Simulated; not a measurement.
# F6KYCs2, a composed functional: a self-consistent calculation at fixed positions

Program: an electronic-structure code (development build), plane waves with its own PAW datasets. The cell is disordered. It was generated, and needn't be a real material.

## Input

Lengths are in Å, energies in eV and positions fractional. Keys for the starting density, mixing and convergence are left out.

```yaml
crystal:
  lattice:
    - [6.637067, 0.472355, 0.324619]
    - [0.517016, 5.817911, 0.743749]
    - [-0.156882, 0.91812, 5.784924]
  atoms:
    - { symbol: F, position: [0.329493, 0.123438, 0.498195] }
    - { symbol: F, position: [0.32698, 0.788005, 0.779086] }
    - { symbol: F, position: [0.095828, 0.865578, 0.258675] }
    - { symbol: F, position: [0.460712, 0.206969, 0.074638] }
    - { symbol: F, position: [0.495938, 0.906328, 0.181794] }
    - { symbol: F, position: [0.126927, 0.001624, 0.465359] }
    - { symbol: K, position: [0.137831, 0.170394, 0.868944] }
    - { symbol: "Y", position: [0.378826, 0.562893, 0.476442] }
    - { symbol: Cs, position: [0.71505, 0.91284, 0.684592] }
    - { symbol: Cs, position: [0.895716, 0.480966, 0.289996] }
kpoints:
  mp_grid: { grid: [3, 3, 3], shift: [0.0, 0.5, 0.0] }
magnetization:
  spin_polarized: false
scf:
  occupations: { method: fermi_dirac, width: 0.0102 }
  lower_state_search: "off"
hamiltonian:
  pseudopotentials: { kind: paw }
  xc: { exchange: { rpw86: 0.8, rpbe: 0.2 }, correlation: lda }
basis:
  ecutwfc: 420
```

## Result

- Free energy: -21996.9570 eV per cell, -2199.6957 eV per atom (its zero depends on the PAW datasets)
- Energy extrapolated to zero smearing: -21996.9543 eV per cell
- Valence electrons: 80
- k-points at the start of the run: 14
- Spin: not polarised

Electrons near each atom are the smooth valence density's integral over a sphere (radii in Å: F 0.96, K 1.40, Y 1.40, Cs 1.40). The spheres may overlap, only waves up to 11 Å⁻¹ are summed, and the values aren't ionic charges.

| Atom | Electrons |
|---|---|
| F 1 | 6.70 |
| F 2 | 6.69 |
| F 3 | 6.72 |
| F 4 | 6.66 |
| F 5 | 6.67 |
| F 6 | 6.74 |
| K 7 | 7.90 |
| Y 8 | 8.62 |
| Cs 9 | 6.70 |
| Cs 10 | 6.71 |

Long-wave Fourier components of the smooth valence density, as its integral over the cell times exp(-iG·r), in electrons:

| h k l | d, Å | Re | Im |
|---|---|---|---|
| 1 0 0 | 6.571 | -7.17 | -23.6 |
| 0 0 1 | 5.629 | -10.7 | -6.88 |
| 0 1 0 | 5.583 | 19.8 | 3.38 |
| 0 1 1 | 4.658 | 1.94 | -3.32 |
| 1 1 0 | 4.640 | -2.05 | -10.7 |
| 1 0 -1 | 4.304 | -4.47 | 7.81 |
| 1 0 1 | 4.247 | -1.44 | 4.77 |
| 1 1 1 | 4.042 | -6.01 | 3.31 |
| 1 -1 0 | 3.952 | 1.87 | -8.41 |
| 1 -1 -1 | 3.597 | 6.37 | -5.08 |
| 0 1 -1 | 3.510 | -0.29 | -5.76 |
| 2 0 0 | 3.286 | 3.59 | 3.73 |
| 1 1 -1 | 3.247 | -10.0 | 0.66 |
| 2 1 0 | 3.055 | 0.07 | -16.9 |

This state isn't known to be the ground state.
